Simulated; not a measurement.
# Sr2Cd2Si2Se8, revPBE: a self-consistent calculation at fixed positions

Program: an electronic-structure code (development build), plane waves with its own PAW datasets. The cell is a known structure type with other elements put in, at an estimated volume. It was generated, and needn't be a real material.

## Input

Lengths are in Å, energies in eV and positions fractional. Keys for the starting density, mixing and convergence are left out.

```yaml
crystal:
  lattice:
    - [-10.614713, 0.0, 0.0]
    - [0.0, -5.241802, 3.287979]
    - [0.0, 5.241802, 3.287979]
  atoms:
    - { symbol: Sr, position: [0.0, 0.0, 0.0] }
    - { symbol: Sr, position: [0.5, 0.0, 0.0] }
    - { symbol: Cd, position: [0.25, 0.61211, 0.27383] }
    - { symbol: Cd, position: [0.75, 0.27383, 0.61211] }
    - { symbol: Si, position: [0.25, 0.2701, 0.7057] }
    - { symbol: Si, position: [0.75, 0.7057, 0.2701] }
    - { symbol: Se, position: [0.5834, 0.9133, 0.4641] }
    - { symbol: Se, position: [0.4166, 0.4641, 0.9133] }
    - { symbol: Se, position: [0.9166, 0.9133, 0.4641] }
    - { symbol: Se, position: [0.0834, 0.4641, 0.9133] }
    - { symbol: Se, position: [0.25, 0.9147, 0.7091] }
    - { symbol: Se, position: [0.75, 0.7091, 0.9147] }
    - { symbol: Se, position: [0.25, 0.1958, 0.3282] }
    - { symbol: Se, position: [0.75, 0.3282, 0.1958] }
kpoints:
  mp_grid: { grid: [2, 3, 3], shift: [0.0, 0.5, 0.5] }
magnetization:
  spin_polarized: false
scf:
  occupations: { method: fermi_dirac, width: 0.0108 }
  lower_state_search: "off"
hamiltonian:
  pseudopotentials: { kind: paw }
  xc: revpbe
basis:
  ecutwfc: 420
```

## Result

- Free energy: -68694.6821 eV per cell, -4906.7630 eV per atom (its zero depends on the PAW datasets)
- Energy extrapolated to zero smearing: -68694.6821 eV per cell
- Valence electrons: 196
- k-points at the start of the run: 8
- Spin: not polarised

Electrons near each atom are the smooth valence density's integral over a sphere (radii in Å: Sr 1.40, Cd 1.40, Si 1.40, Se 1.40). The spheres may overlap, only waves up to 11 Å⁻¹ are summed, and the values aren't ionic charges.

| Atom | Electrons |
|---|---|
| Sr 1 | 8.01 |
| Sr 2 | 8.01 |
| Cd 3 | 18.76 |
| Cd 4 | 18.76 |
| Si 5 | 4.09 |
| Si 6 | 4.09 |
| Se 7 | 15.21 |
| Se 8 | 15.21 |
| Se 9 | 15.21 |
| Se 10 | 15.21 |
| Se 11 | 15.27 |
| Se 12 | 15.27 |
| Se 13 | 15.24 |
| Se 14 | 15.24 |

Long-wave Fourier components of the smooth valence density, as its integral over the cell times exp(-iG·r), in electrons:

| h k l | d, Å | Re | Im |
|---|---|---|---|
| 0 0 1 | 5.571 | 1.30 | -2.59 |
| 0 1 0 | 5.571 | 1.30 | -2.59 |
| 2 0 0 | 5.307 | -53.0 | 0.00 |
| 0 1 -1 | 5.242 | -34.8 | 0.00 |
| 1 0 1 | 4.933 | -5.72 | -8.82 |
| 1 0 -1 | 4.933 | 5.72 | -8.82 |
| 1 1 0 | 4.933 | 5.72 | 8.82 |
| 1 -1 0 | 4.933 | -5.72 | 8.82 |
| 1 1 -1 | 4.700 | -24.0 | 0.00 |
| 1 -1 1 | 4.700 | 24.0 | 0.00 |
| 2 0 1 | 3.843 | 19.2 | 13.4 |
| 2 0 -1 | 3.843 | 19.2 | -13.4 |
| 2 1 0 | 3.843 | 19.2 | 13.4 |
| 2 -1 0 | 3.843 | 19.2 | -13.4 |

This state isn't known to be the ground state.
